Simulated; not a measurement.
# Te2Ir2Pb, a composed functional: a self-consistent calculation at fixed positions

Program: an electronic-structure code (development build), plane waves with its own PAW datasets. The cell is a known structure type with other elements put in, at an estimated volume. It was generated, and needn't be a real material.

## Input

Lengths are in Å, energies in eV and positions fractional. Keys for the starting density, mixing and convergence are left out.

```yaml
crystal:
  lattice:
    - [0.0, 4.22832, 0.0]
    - [4.22832, 0.0, 0.0]
    - [2.11416, 2.11416, -6.735737]
  atoms:
    - { symbol: Te, position: [0.3523, 0.3523, 0.2954] }
    - { symbol: Te, position: [0.6477, 0.6477, 0.7046] }
    - { symbol: Ir, position: [0.75, 0.25, 0.5] }
    - { symbol: Ir, position: [0.25, 0.75, 0.5] }
    - { symbol: Pb, position: [0.0, 0.0, 0.0] }
kpoints:
  mp_grid: { grid: [3, 3, 2], shift: [0, 0, 0] }
magnetization:
  spin_polarized: false
scf:
  occupations: { method: gaussian, width: 0.1009 }
hamiltonian:
  pseudopotentials: { kind: paw }
  xc:
    exchange: pbe
    correlation: pbe
    exx: { coeff: 0.372, omega: 0.243 }
basis:
  ecutwfc: 420
```

## Result

The hybrid ran on the mesh above. Its free energy and density were then corrected to a 5×5×3 mesh, by adding the change that a PBE run showed between the two meshes.

- Free energy: -49759.3492 eV per cell, -9951.8698 eV per atom (its zero depends on the PAW datasets)
- Valence electrons: 80
- k-points at the start of the run: 8
- Spin: not polarised

Electrons near each atom are the smooth valence density's integral over a sphere (radii in Å: Te 1.40, Ir 1.40, Pb 1.40). The spheres may overlap, only waves up to 11 Å⁻¹ are summed, and the values aren't ionic charges.

| Atom | Electrons |
|---|---|
| Te 1 | 14.41 |
| Te 2 | 14.41 |
| Ir 3 | 16.29 |
| Ir 4 | 16.29 |
| Pb 5 | 11.77 |

Long-wave Fourier components of the smooth valence density, as its integral over the cell times exp(-iG·r), in electrons:

| h k l | d, Å | Re | Im |
|---|---|---|---|
| 0 0 1 | 6.736 | -26.2 | 0.00 |
| 0 1 0 | 4.034 | -4.39 | 0.00 |
| 0 1 1 | 4.034 | -4.38 | 0.00 |
| 1 0 0 | 4.034 | -4.39 | 0.00 |
| 1 0 1 | 4.034 | -4.38 | 0.00 |
| 0 0 2 | 3.368 | 13.2 | 0.00 |
| 0 1 2 | 3.078 | 25.4 | 0.00 |
| 0 1 -1 | 3.078 | 25.4 | 0.00 |
| 1 0 2 | 3.078 | 25.4 | 0.00 |
| 1 0 -1 | 3.078 | 25.4 | 0.00 |
| 1 1 1 | 2.990 | 5.97 | 0.00 |
| 1 -1 0 | 2.990 | 6.01 | 0.00 |
| 1 1 0 | 2.733 | 20.0 | 0.00 |
| 1 1 2 | 2.733 | 20.0 | 0.00 |

This state isn't known to be the ground state.
